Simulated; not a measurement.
# DyCl2, PBE +U: a self-consistent calculation at fixed positions

Program: an electronic-structure code (development build), plane waves with its own PAW datasets. The cell is a known structure type with other elements put in, at an estimated volume. It was generated, and needn't be a real material.

## Input

Lengths are in Å, energies in eV and positions fractional. Keys for the starting density, mixing and convergence are left out.

```yaml
crystal:
  lattice:
    - [0.0, 3.32839146, 3.32839146]
    - [3.32839146, 0.0, 3.32839146]
    - [3.32839146, 3.32839146, 0.0]
  atoms:
    - { symbol: Dy, position: [0.0, 0.0, 0.0], spin: 4.0 }
    - { symbol: Cl, position: [0.25, 0.25, 0.25] }
    - { symbol: Cl, position: [0.75, 0.75, 0.75] }
kpoints:
  mp_grid: { grid: [5, 5, 5], shift: [0.0, 0.0, 0.0] }
magnetization:
  spin_polarized: true
scf:
  occupations: { method: fermi_dirac, width: 0.0443 }
hamiltonian:
  pseudopotentials: { kind: paw }
  xc: pbe
  hubbard:
    projectors: all-electron-ortho-atomic
    sites: [{ species: Dy, l: f, u_eff: 6.39 }]
basis:
  ecutwfc: 420
```

## Result

- Free energy: -12770.5220 eV per cell, -4256.8407 eV per atom (its zero depends on the PAW datasets)
- Energy extrapolated to zero smearing: -12770.5220 eV per cell
- Valence electrons: 34
- k-points at the start of the run: 63 (the crystal's symmetry wasn't imposed)
- Spin: collinear
- Total spin moment of the cell: about 4.0 μB

Electrons near each atom are the smooth valence density's integral over a sphere (radii in Å: Dy 1.40, Cl 1.28). The spheres may overlap, only waves up to 11 Å⁻¹ are summed, and the values aren't ionic charges. The spin moments are the program's own, from other spheres that don't overlap.

| Atom | Electrons | Spin moment, μB |
|---|---|---|
| Dy 1 | 17.93 | 3.98 |
| Cl 2 | 6.30 | -0.01 |
| Cl 3 | 6.30 | -0.01 |

Eigenvalues of the Hubbard occupation matrices (spin up; spin down):

- Dy 1 4f: 1.00 1.00 1.00 1.00 1.00 1.00 1.00; 0.00 0.00 0.00 0.00 0.99 0.99 0.99

Long-wave Fourier components of the smooth valence density, as the integral over the cell of the density times exp(-iG·r), in electrons:

| h k l | d, Å | Re | Im |
|---|---|---|---|
| 1 1 1 | 3.843 | 14.8 | 0.00 |
| 0 0 1 | 3.843 | 14.8 | 0.00 |
| 0 1 0 | 3.843 | 14.8 | 0.00 |
| 1 0 0 | 3.843 | 14.8 | 0.00 |
| 0 1 1 | 3.328 | 5.56 | 0.00 |
| 1 0 1 | 3.328 | 5.56 | 0.00 |
| 1 1 0 | 3.328 | 5.56 | 0.00 |
| 1 1 2 | 2.353 | 15.1 | 0.00 |
| 1 2 1 | 2.353 | 15.1 | 0.00 |
| 1 -1 0 | 2.353 | 15.1 | 0.00 |
| 2 1 1 | 2.353 | 15.1 | 0.00 |
| 0 1 -1 | 2.353 | 15.1 | 0.00 |
| 1 0 -1 | 2.353 | 15.1 | 0.00 |
| 2 2 1 | 2.007 | 8.87 | 0.00 |

This state isn't known to be the ground state. An open f shell has many self-consistent states, and a run often ends in a higher one.
